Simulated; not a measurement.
# P4Sc4, r2SCAN: a self-consistent calculation at fixed positions

Program: an electronic-structure code (development build), plane waves with its own PAW datasets. The cell is strained, with displaced atoms. It was generated, and needn't be a real material.

## Input

Lengths are in Å, energies in eV and positions fractional. Keys for the starting density, mixing and convergence are left out.

```yaml
crystal:
  lattice:
    - [-2.744396, 0.000715, 2.75014]
    - [2.742065, -5.354669, 2.746378]
    - [2.799901, 5.413936, 2.807076]
  atoms:
    - { symbol: P, position: [2.3e-05, 0.251012, 0.745115] }
    - { symbol: P, position: [0.990659, 0.749376, 0.261877] }
    - { symbol: P, position: [0.48912, 0.255129, 0.251186] }
    - { symbol: P, position: [0.500445, 0.745996, 0.746321] }
    - { symbol: Sc, position: [0.023673, 0.017178, 0.014608] }
    - { symbol: Sc, position: [0.989619, 0.502657, 0.496732] }
    - { symbol: Sc, position: [0.481022, 0.980156, 0.485493] }
    - { symbol: Sc, position: [0.500824, 0.503357, 0.00661] }
kpoints:
  mp_grid: { grid: [5, 3, 3], shift: [0.0, 0.5, 0.0] }
magnetization:
  spin_polarized: false
scf:
  occupations: { method: fermi_dirac }
  lower_state_search: "off"
hamiltonian:
  pseudopotentials: { kind: paw }
  xc: r2scan
basis:
  ecutwfc: 500
```

## Result

- Free energy: -11612.0190 eV per cell, -1451.5024 eV per atom (its zero depends on the PAW datasets)
- Energy extrapolated to zero smearing: -11612.0017 eV per cell
- Valence electrons: 64
- k-points at the start of the run: 23
- Spin: not polarised

Electrons near each atom are the smooth valence density's integral over a sphere (radii in Å: P 1.39, Sc 1.40). The spheres may overlap, only waves up to 11 Å⁻¹ are summed, and the values aren't ionic charges.

| Atom | Electrons |
|---|---|
| P 1 | 4.55 |
| P 2 | 4.69 |
| P 3 | 4.66 |
| P 4 | 4.58 |
| Sc 5 | 9.39 |
| Sc 6 | 9.46 |
| Sc 7 | 9.45 |
| Sc 8 | 9.40 |

Long-wave Fourier components of the smooth valence density, as the integral over the cell of the density times exp(-iG·r), in electrons:

| h k l | d, Å | Re | Im |
|---|---|---|---|
| 0 0 1 | 6.387 | -0.58 | -2.25 |
| 0 1 0 | 6.295 | -0.41 | 0.50 |
| 0 1 -1 | 5.384 | 0.01 | -1.21 |
| 0 1 1 | 3.922 | 0.04 | -2.85 |
| 1 0 0 | 3.885 | -0.04 | -1.53 |
| 1 0 1 | 3.322 | -0.54 | -0.48 |
| 1 0 -1 | 3.317 | -0.16 | -0.76 |
| 1 1 0 | 3.308 | -0.24 | -3.86 |
| 1 -1 0 | 3.304 | 0.41 | -0.72 |
| 0 1 -2 | 3.283 | 0.49 | 0.11 |
| 0 2 -1 | 3.245 | 0.11 | -1.57 |
| 0 0 2 | 3.194 | 17.6 | -0.16 |
| 1 -1 1 | 3.151 | 17.7 | -0.03 |
| 1 1 -1 | 3.150 | 17.7 | -0.10 |

This state isn't known to be the ground state.
